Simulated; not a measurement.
# GeCs2F6, a composed functional: a self-consistent calculation at fixed positions

Program: an electronic-structure code (development build), plane waves with its own PAW datasets. The cell matches entry 1010286 of the Crystallography Open Database, at 1.029 times its volume per atom.

## Input

Lengths are in Å, energies in eV and positions fractional. Keys for the starting density, mixing and convergence are left out.

```yaml
crystal:
  lattice:
    - [0.0, 4.538346, 4.538346]
    - [4.538346, 0.0, 4.538346]
    - [4.538346, 4.538346, 0.0]
  atoms:
    - { symbol: Ge, position: [0.0, 0.0, 0.0] }
    - { symbol: Cs, position: [0.25, 0.25, 0.25] }
    - { symbol: Cs, position: [0.75, 0.75, 0.75] }
    - { symbol: F, position: [0.8, 0.2, 0.2] }
    - { symbol: F, position: [0.2, 0.8, 0.2] }
    - { symbol: F, position: [0.2, 0.8, 0.8] }
    - { symbol: F, position: [0.8, 0.2, 0.8] }
    - { symbol: F, position: [0.2, 0.2, 0.8] }
    - { symbol: F, position: [0.8, 0.8, 0.2] }
kpoints:
  mp_grid: { grid: [4, 4, 4], shift: [0.0, 0.0, 0.0] }
magnetization:
  spin_polarized: false
scf:
  occupations: { method: fermi_dirac }
  lower_state_search: "off"
hamiltonian:
  pseudopotentials: { kind: paw }
  xc:
    exchange: { pbe: { weight: 1.0, kappa: 0.464, mu: 0.1068 } }
    correlation: pbe
basis:
  ecutwfc: 420
```

## Result

- Free energy: -20132.4518 eV per cell, -2236.9391 eV per atom (its zero depends on the PAW datasets)
- Energy extrapolated to zero smearing: -20132.4518 eV per cell
- Valence electrons: 74
- k-points at the start of the run: 8
- Spin: not polarised

Electrons near each atom are the smooth valence density's integral over a sphere (radii in Å: Ge 1.40, Cs 1.40, F 0.96). The spheres may overlap, only waves up to 11 Å⁻¹ are summed, and the values aren't ionic charges.

| Atom | Electrons |
|---|---|
| Ge 1 | 15.21 |
| Cs 2 | 6.68 |
| Cs 3 | 6.68 |
| F 4 | 6.71 |
| F 5 | 6.71 |
| F 6 | 6.71 |
| F 7 | 6.71 |
| F 8 | 6.71 |
| F 9 | 6.71 |

Long-wave Fourier components of the smooth valence density, as its integral over the cell times exp(-iG·r), in electrons:

| h k l | d, Å | Re | Im |
|---|---|---|---|
| 1 1 1 | 5.240 | 23.9 | 0.00 |
| 0 0 1 | 5.240 | 23.9 | 0.00 |
| 0 1 0 | 5.240 | 23.9 | 0.00 |
| 1 0 0 | 5.240 | 23.9 | 0.00 |
| 0 1 1 | 4.538 | 15.7 | 0.00 |
| 1 0 1 | 4.538 | 15.7 | 0.00 |
| 1 1 0 | 4.538 | 15.7 | 0.00 |
| 1 1 2 | 3.209 | 9.54 | 0.00 |
| 1 2 1 | 3.209 | 9.54 | 0.00 |
| 1 -1 0 | 3.209 | 9.54 | 0.00 |
| 2 1 1 | 3.209 | 9.54 | 0.00 |
| 0 1 -1 | 3.209 | 9.54 | 0.00 |
| 1 0 -1 | 3.209 | 9.54 | 0.00 |
| 0 1 2 | 2.737 | 6.95 | 0.00 |

This state isn't known to be the ground state.
